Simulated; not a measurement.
# H2Pb2Br2O8, PBE: a self-consistent calculation at fixed positions

Program: an electronic-structure code (development build), plane waves with its own PAW datasets. The cell is a known structure type with other elements put in, then strained and with its atoms displaced. It was generated, and needn't be a real material.

## Input

Lengths are in Å, energies in eV and positions fractional. Keys for the starting density, mixing and convergence are left out.

```yaml
crystal:
  lattice:
    - [5.684261, -0.017371, -0.003199]
    - [-0.028866, 9.438446, 0.047883]
    - [-0.002515, 0.022654, 4.475343]
  atoms:
    - { symbol: H, position: [0.005304, 0.126734, 0.273065] }
    - { symbol: H, position: [0.499328, 0.875134, 0.753665] }
    - { symbol: Pb, position: [0.516253, 0.326496, 0.708144] }
    - { symbol: Pb, position: [0.988163, 0.683891, 0.236623] }
    - { symbol: Br, position: [0.513206, 0.5346, 0.165062] }
    - { symbol: Br, position: [0.016663, 0.469013, 0.646598] }
    - { symbol: O, position: [0.001034, 0.953241, 0.115751] }
    - { symbol: O, position: [0.494668, 0.044628, 0.647703] }
    - { symbol: O, position: [0.258305, 0.243574, 0.172204] }
    - { symbol: O, position: [0.228438, 0.788848, 0.603438] }
    - { symbol: O, position: [0.74208, 0.219655, 0.107646] }
    - { symbol: O, position: [0.793312, 0.771443, 0.640958] }
    - { symbol: O, position: [0.985961, 0.134371, 0.631348] }
    - { symbol: O, position: [0.486139, 0.858686, 0.094437] }
kpoints:
  mp_grid: { grid: [3, 2, 4], shift: [0.5, 0.0, 0.5] }
magnetization:
  spin_polarized: false
scf:
  occupations: { method: fermi_dirac }
  lower_state_search: "off"
hamiltonian:
  pseudopotentials: { kind: paw }
  xc: pbe
basis:
  ecutwfc: 420
```

## Result

- Free energy: -33915.6903 eV per cell, -2422.5493 eV per atom (its zero depends on the PAW datasets)
- Energy extrapolated to zero smearing: -33915.2283 eV per cell
- Valence electrons: 92
- k-points at the start of the run: 12
- Spin: not polarised

Electrons near each atom are the smooth valence density's integral over a sphere (radii in Å: H 0.66, Pb 1.40, Br 1.40, O 0.95). The spheres may overlap, only waves up to 11 Å⁻¹ are summed, and the values aren't ionic charges.

| Atom | Electrons |
|---|---|
| H 1 | 0.37 |
| H 2 | 0.40 |
| Pb 3 | 11.71 |
| Pb 4 | 11.78 |
| Br 5 | 5.98 |
| Br 6 | 6.00 |
| O 7 | 5.13 |
| O 8 | 5.14 |
| O 9 | 5.20 |
| O 10 | 5.22 |
| O 11 | 5.21 |
| O 12 | 5.26 |
| O 13 | 5.12 |
| O 14 | 5.14 |

Long-wave Fourier components of the smooth valence density, as its integral over the cell times exp(-iG·r), in electrons:

| h k l | d, Å | Re | Im |
|---|---|---|---|
| 0 1 0 | 9.438 | 0.10 | 0.62 |
| 1 0 0 | 5.684 | 1.69 | 1.47 |
| 1 -1 0 | 4.883 | 0.41 | -14.1 |
| 1 1 0 | 4.856 | 1.63 | 12.7 |
| 0 2 0 | 4.719 | -16.7 | 2.19 |
| 0 0 1 | 4.475 | -1.67 | 0.32 |
| 0 1 1 | 4.060 | 11.5 | -0.05 |
| 0 1 -1 | 4.028 | -8.02 | -3.38 |
| 1 -2 0 | 3.642 | -5.05 | 14.1 |
| 1 2 0 | 3.620 | 1.28 | -16.2 |
| 1 0 -1 | 3.518 | -1.56 | 12.8 |
| 1 0 1 | 3.514 | -5.59 | -8.77 |
| 1 -1 -1 | 3.309 | 2.79 | 6.25 |
| 1 1 1 | 3.298 | 3.71 | -1.76 |

This state isn't known to be the ground state.
